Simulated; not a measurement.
# Si6Ag4Sr6, r2SCAN: a self-consistent calculation at fixed positions

Program: an electronic-structure code (development build), plane waves with its own PAW datasets. The cell is disordered. It was generated, and needn't be a real material.

## Input

Lengths are in Å, energies in eV and positions fractional. Keys for the starting density, mixing and convergence are left out.

```yaml
crystal:
  lattice:
    - [7.299051, -0.284954, -1.70843]
    - [0.105276, 7.563593, 1.07859]
    - [1.458208, 0.172269, 6.331741]
  atoms:
    - { symbol: Si, position: [0.179931, 0.816082, 0.937195] }
    - { symbol: Si, position: [0.875466, 0.766998, 0.988154] }
    - { symbol: Si, position: [0.830329, 0.747713, 0.627152] }
    - { symbol: Si, position: [0.770242, 0.579088, 0.342197] }
    - { symbol: Ag, position: [0.223527, 0.318389, 0.502649] }
    - { symbol: Ag, position: [0.375815, 0.054087, 0.758326] }
    - { symbol: Ag, position: [0.021248, 0.090625, 0.88034] }
    - { symbol: Ag, position: [0.369162, 0.293464, 0.029474] }
    - { symbol: Sr, position: [0.475729, 0.618085, 0.611135] }
    - { symbol: Sr, position: [0.488457, 0.666365, 0.095819] }
    - { symbol: Sr, position: [0.710796, 0.27032, 0.678607] }
    - { symbol: Sr, position: [0.058409, 0.4941, 0.837263] }
    - { symbol: Si, position: [0.270332, 0.038134, 0.304352] }
    - { symbol: Si, position: [0.05139, 0.97116, 0.556603] }
    - { symbol: Sr, position: [0.11435, 0.691155, 0.349923] }
    - { symbol: Sr, position: [0.901883, 0.223428, 0.250151] }
kpoints:
  mp_grid: { grid: [3, 3, 3], shift: [0.0, 0.0, 0.0] }
magnetization:
  spin_polarized: false
scf:
  occupations: { method: fermi_dirac }
  lower_state_search: "off"
hamiltonian:
  pseudopotentials: { kind: paw }
  xc: r2scan
basis:
  ecutwfc: 500
```

## Result

- Free energy: -55573.5915 eV per cell, -3473.3495 eV per atom (its zero depends on the PAW datasets)
- Energy extrapolated to zero smearing: -55573.4632 eV per cell
- Valence electrons: 160
- k-points at the start of the run: 14
- Spin: not polarised

Electrons near each atom are the smooth valence density's integral over a sphere (radii in Å: Si 1.40, Ag 1.40, Sr 1.40). The spheres may overlap, only waves up to 11 Å⁻¹ are summed, and the values aren't ionic charges.

| Atom | Electrons |
|---|---|
| Si 1 | 3.74 |
| Si 2 | 3.53 |
| Si 3 | 3.61 |
| Si 4 | 3.53 |
| Ag 5 | 18.21 |
| Ag 6 | 18.24 |
| Ag 7 | 18.40 |
| Ag 8 | 18.14 |
| Sr 9 | 8.23 |
| Sr 10 | 8.24 |
| Sr 11 | 8.14 |
| Sr 12 | 8.32 |
| Si 13 | 3.33 |
| Si 14 | 3.70 |
| Sr 15 | 8.46 |
| Sr 16 | 8.17 |

Long-wave Fourier components of the smooth valence density, as its integral over the cell times exp(-iG·r), in electrons:

| h k l | d, Å | Re | Im |
|---|---|---|---|
| 0 1 0 | 7.522 | 2.65 | -33.5 |
| 1 0 0 | 7.490 | 6.68 | -41.5 |
| 0 0 1 | 6.409 | 7.81 | 25.4 |
| 1 -1 0 | 5.464 | 27.1 | -2.07 |
| 0 1 1 | 5.338 | 23.8 | 14.1 |
| 1 1 0 | 5.164 | -9.97 | -6.01 |
| 1 0 1 | 4.881 | 4.43 | -3.41 |
| 1 0 -1 | 4.858 | -8.98 | 1.94 |
| 0 1 -1 | 4.520 | 0.33 | -23.2 |
| 1 -1 -1 | 4.422 | 0.06 | -4.83 |
| 1 1 1 | 4.275 | 16.1 | -7.30 |
| 1 -1 1 | 3.935 | 18.0 | -6.57 |
| 1 1 -1 | 3.808 | -1.07 | 6.74 |
| 0 2 0 | 3.761 | -17.0 | -18.4 |

This state isn't known to be the ground state.
